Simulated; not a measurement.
# As4, a composed functional: a self-consistent calculation at fixed positions

Program: an electronic-structure code (development build), plane waves with its own PAW datasets. The cell is disordered. It was generated, and needn't be a real material.

## Input

Lengths are in Å, energies in eV and positions fractional. Keys for the starting density, mixing and convergence are left out.

```yaml
crystal:
  lattice:
    - [4.716667, -0.198089, 0.35467]
    - [-0.003129, 4.289302, -0.247299]
    - [0.236839, -0.944427, 4.656959]
  atoms:
    - { symbol: As, position: [0.326621, 0.292462, 0.606301] }
    - { symbol: As, position: [0.807002, 0.369422, 0.824152] }
    - { symbol: As, position: [0.421736, 0.691609, 0.246162] }
    - { symbol: As, position: [0.953205, 0.004694, 0.181292] }
kpoints:
  mp_grid: { grid: [4, 4, 4], shift: [0.0, 0.0, 0.0] }
magnetization:
  spin_polarized: false
scf:
  occupations: { method: tetrahedron }
  lower_state_search: "off"
hamiltonian:
  pseudopotentials: { kind: paw }
  xc: { exchange: { b88: 0.72, rpbe: 0.28 }, correlation: pbesol }
basis:
  ecutwfc: 420
```

## Result

- Free energy: -19484.7543 eV per cell, -4871.1886 eV per atom (its zero depends on the PAW datasets)
- Valence electrons: 60
- k-points at the start of the run: 36
- Spin: not polarised

Electrons near each atom are the smooth valence density's integral over a sphere (radii in Å: As 1.40). The spheres may overlap, only waves up to 11 Å⁻¹ are summed, and the values aren't ionic charges.

| Atom | Electrons |
|---|---|
| As 1 | 13.94 |
| As 2 | 13.95 |
| As 3 | 13.86 |
| As 4 | 13.78 |

Long-wave Fourier components of the smooth valence density, as its integral over the cell times exp(-iG·r), in electrons:

| h k l | d, Å | Re | Im |
|---|---|---|---|
| 1 0 0 | 4.693 | -0.45 | -1.63 |
| 0 0 1 | 4.566 | 1.32 | -4.83 |
| 0 1 0 | 4.154 | -3.61 | -9.39 |
| 0 1 -1 | 3.547 | -20.4 | 19.5 |
| 1 0 1 | 3.495 | 4.44 | 13.8 |
| 1 -1 0 | 3.132 | 8.98 | 7.35 |
| 1 1 0 | 3.089 | 14.6 | -6.16 |
| 1 0 -1 | 3.087 | 14.3 | 12.1 |
| 1 -1 1 | 2.989 | 9.63 | -8.07 |
| 0 1 1 | 2.749 | 23.2 | -8.31 |
| 1 1 -1 | 2.693 | 11.5 | 7.86 |
| 1 1 1 | 2.442 | 10.0 | -21.7 |
| 2 0 0 | 2.346 | 0.48 | 23.8 |
| 1 -1 -1 | 2.307 | -20.8 | 9.06 |

This state isn't known to be the ground state.
